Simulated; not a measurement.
# Na15Cl16, LDA: a self-consistent calculation at fixed positions

Program: an electronic-structure code (development build), plane waves with its own PAW datasets. The cell is a crystal's, with a point defect. It was generated, and needn't be a real material.

## Input

Lengths are in Å, energies in eV and positions fractional. Keys for the starting density, mixing and convergence are left out.

```yaml
crystal:
  lattice:
    - [-5.66891065, 5.66891065, 5.66891065]
    - [5.66891065, -5.66891065, 5.66891065]
    - [5.66891065, 5.66891065, -5.66891065]
  atoms:
    - { symbol: Na, position: [0.0, 0.25, 0.75] }
    - { symbol: Na, position: [0.0, 0.5, 0.5] }
    - { symbol: Na, position: [0.0, 0.75, 0.25] }
    - { symbol: Na, position: [0.25, 0.0, 0.75] }
    - { symbol: Na, position: [0.25, 0.25, 0.5] }
    - { symbol: Na, position: [0.25, 0.5, 0.25] }
    - { symbol: Na, position: [0.25, 0.75, 0.0] }
    - { symbol: Na, position: [0.5, 0.0, 0.5] }
    - { symbol: Na, position: [0.5, 0.25, 0.25] }
    - { symbol: Na, position: [0.5, 0.5, 0.0] }
    - { symbol: Na, position: [0.5, 0.75, 0.75] }
    - { symbol: Na, position: [0.75, 0.0, 0.25] }
    - { symbol: Na, position: [0.75, 0.25, 0.0] }
    - { symbol: Na, position: [0.75, 0.5, 0.75] }
    - { symbol: Na, position: [0.75, 0.75, 0.5] }
    - { symbol: Cl, position: [0.5, 0.5, 0.5] }
    - { symbol: Cl, position: [0.5, 0.75, 0.25] }
    - { symbol: Cl, position: [0.5, 0.0, 0.0] }
    - { symbol: Cl, position: [0.5, 0.25, 0.75] }
    - { symbol: Cl, position: [0.75, 0.5, 0.25] }
    - { symbol: Cl, position: [0.75167675, 0.75167675, 0.0], spin: 0.1667 }
    - { symbol: Cl, position: [0.75167675, 0.0, 0.75167675], spin: 0.1667 }
    - { symbol: Cl, position: [0.75, 0.25, 0.5] }
    - { symbol: Cl, position: [0.0, 0.5, 0.0] }
    - { symbol: Cl, position: [0.0, 0.75167675, 0.75167675], spin: 0.1667 }
    - { symbol: Cl, position: [0.0, 0.0, 0.5] }
    - { symbol: Cl, position: [0.0, 0.24832325, 0.24832325], spin: 0.1667 }
    - { symbol: Cl, position: [0.25, 0.5, 0.75] }
    - { symbol: Cl, position: [0.25, 0.75, 0.5] }
    - { symbol: Cl, position: [0.24832325, 0.0, 0.24832325], spin: 0.1667 }
    - { symbol: Cl, position: [0.24832325, 0.24832325, 0.0], spin: 0.1667 }
kpoints:
  mp_grid: { grid: [3, 3, 3], shift: [0.5, 0.5, 0.5] }
magnetization:
  spin_polarized: true
scf:
  occupations: { method: fermi_dirac }
hamiltonian:
  pseudopotentials: { kind: paw }
  xc: lda
basis:
  ecutwfc: 420
```

## Result

- Free energy: -38756.8833 eV per cell, -1250.2220 eV per atom (its zero depends on the PAW datasets)
- Energy extrapolated to zero smearing: -38756.6953 eV per cell
- Valence electrons: 247
- k-points at the start of the run: 4
- Spin: collinear, with every site's spin moment under 0.01 μB

Electrons near each atom are the smooth valence density's integral over a sphere (radii in Å: Na 1.40, Cl 1.28). The spheres may overlap, only waves up to 11 Å⁻¹ are summed, and the values aren't ionic charges.

| Atom | Electrons |
|---|---|
| Na 1 | 8.26 |
| Na 2 | 8.26 |
| Na 3 | 8.26 |
| Na 4 | 8.26 |
| Na 5 | 8.26 |
| Na 6 | 8.26 |
| Na 7 | 8.26 |
| Na 8 | 8.26 |
| Na 9 | 8.26 |
| Na 10 | 8.26 |
| Na 11 | 8.26 |
| Na 12 | 8.26 |
| Na 13 | 8.26 |
| Na 14 | 8.26 |
| Na 15 | 8.26 |
| Cl 16 | 6.19 |
| Cl 17 | 6.19 |
| Cl 18 | 6.19 |
| Cl 19 | 6.19 |
| Cl 20 | 6.19 |
| Cl 21 | 6.14 |
| Cl 22 | 6.14 |
| Cl 23 | 6.19 |
| Cl 24 | 6.19 |
| Cl 25 | 6.14 |
| Cl 26 | 6.19 |
| Cl 27 | 6.14 |
| Cl 28 | 6.19 |
| Cl 29 | 6.19 |
| Cl 30 | 6.14 |
| Cl 31 | 6.14 |

Long-wave Fourier components of the smooth valence density, as its integral over the cell times exp(-iG·r), in electrons:

| h k l | d, Å | Re | Im |
|---|---|---|---|
| 0 0 1 | 8.017 | -8.06 | 0.00 |
| 0 1 0 | 8.017 | -8.06 | 0.00 |
| 0 1 -1 | 8.017 | -8.06 | 0.00 |
| 1 0 0 | 8.017 | -8.06 | 0.00 |
| 1 0 -1 | 8.017 | -8.06 | 0.00 |
| 1 -1 0 | 8.017 | -8.06 | 0.00 |
| 1 1 -1 | 5.669 | -7.89 | 0.00 |
| 1 -1 1 | 5.669 | -7.89 | 0.00 |
| 1 -1 -1 | 5.669 | -7.89 | 0.00 |
| 0 2 -1 | 4.629 | -7.36 | 0.00 |
| 1 1 0 | 4.629 | -7.36 | 0.00 |
| 1 1 -2 | 4.629 | -7.36 | 0.00 |
| 2 0 -1 | 4.629 | -7.36 | 0.00 |
| 0 1 1 | 4.629 | -7.36 | 0.00 |

This state isn't known to be the ground state.
